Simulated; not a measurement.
# Si2As2Ta2, PBE0: a self-consistent calculation at fixed positions

Program: an electronic-structure code (development build), plane waves with its own PAW datasets. The cell matches entry 9008349 of the Crystallography Open Database, at 1.008 times its volume per atom.

## Input

Lengths are in Å, energies in eV and positions fractional. Keys for the starting density, mixing and convergence are left out.

```yaml
crystal:
  lattice:
    - [3.507931, 0.0, 0.0]
    - [0.0, 3.507931, 0.0]
    - [0.0, 0.0, 7.877055]
  atoms:
    - { symbol: Si, position: [0.0, 0.0, 0.0] }
    - { symbol: Si, position: [0.5, 0.5, 0.0] }
    - { symbol: As, position: [0.5, 0.0, 0.609] }
    - { symbol: As, position: [0.0, 0.5, 0.391] }
    - { symbol: Ta, position: [0.5, 0.0, 0.256] }
    - { symbol: Ta, position: [0.0, 0.5, 0.744] }
kpoints:
  mp_grid: { grid: [3, 3, 2], shift: [0, 0, 0] }
magnetization:
  spin_polarized: false
scf:
  occupations: { method: gaussian, width: 0.0112 }
hamiltonian:
  pseudopotentials: { kind: paw }
  xc: pbe0
basis:
  ecutwfc: 420
```

## Result

The hybrid ran on the mesh above. Its free energy and density were then corrected to a 5×5×3 mesh, by adding the change that a PBE run showed between the two meshes.

- Free energy: -30851.6946 eV per cell, -5141.9491 eV per atom (its zero depends on the PAW datasets)
- Valence electrons: 64
- k-points at the start of the run: 6
- Spin: not polarised

Electrons near each atom are the smooth valence density's integral over a sphere (radii in Å: Si 1.40, As 1.40, Ta 1.40). The spheres may overlap, only waves up to 11 Å⁻¹ are summed, and the values aren't ionic charges.

| Atom | Electrons |
|---|---|
| Si 1 | 3.81 |
| Si 2 | 3.81 |
| As 3 | 14.29 |
| As 4 | 14.29 |
| Ta 5 | 11.28 |
| Ta 6 | 11.28 |

Long-wave Fourier components of the smooth valence density, as its integral over the cell times exp(-iG·r), in electrons:

| h k l | d, Å | Re | Im |
|---|---|---|---|
| 0 0 1 | 7.877 | -15.9 | 0.00 |
| 0 0 2 | 3.938 | -8.50 | 0.00 |
| 0 1 1 | 3.204 | 0.00 | -0.83 |
| 0 1 -1 | 3.204 | 0.00 | 0.83 |
| 1 0 1 | 3.204 | 0.00 | 0.83 |
| 1 0 -1 | 3.204 | 0.00 | -0.83 |
| 0 0 3 | 2.626 | 10.9 | 0.00 |
| 0 1 2 | 2.619 | 0.00 | -17.1 |
| 0 1 -2 | 2.619 | 0.00 | 17.1 |
| 1 0 2 | 2.619 | 0.00 | 17.1 |
| 1 0 -2 | 2.619 | 0.00 | -17.1 |
| 1 1 0 | 2.481 | -26.5 | 0.00 |
| 1 -1 0 | 2.481 | -26.5 | 0.00 |
| 1 1 1 | 2.366 | 14.1 | 0.00 |

This state isn't known to be the ground state.
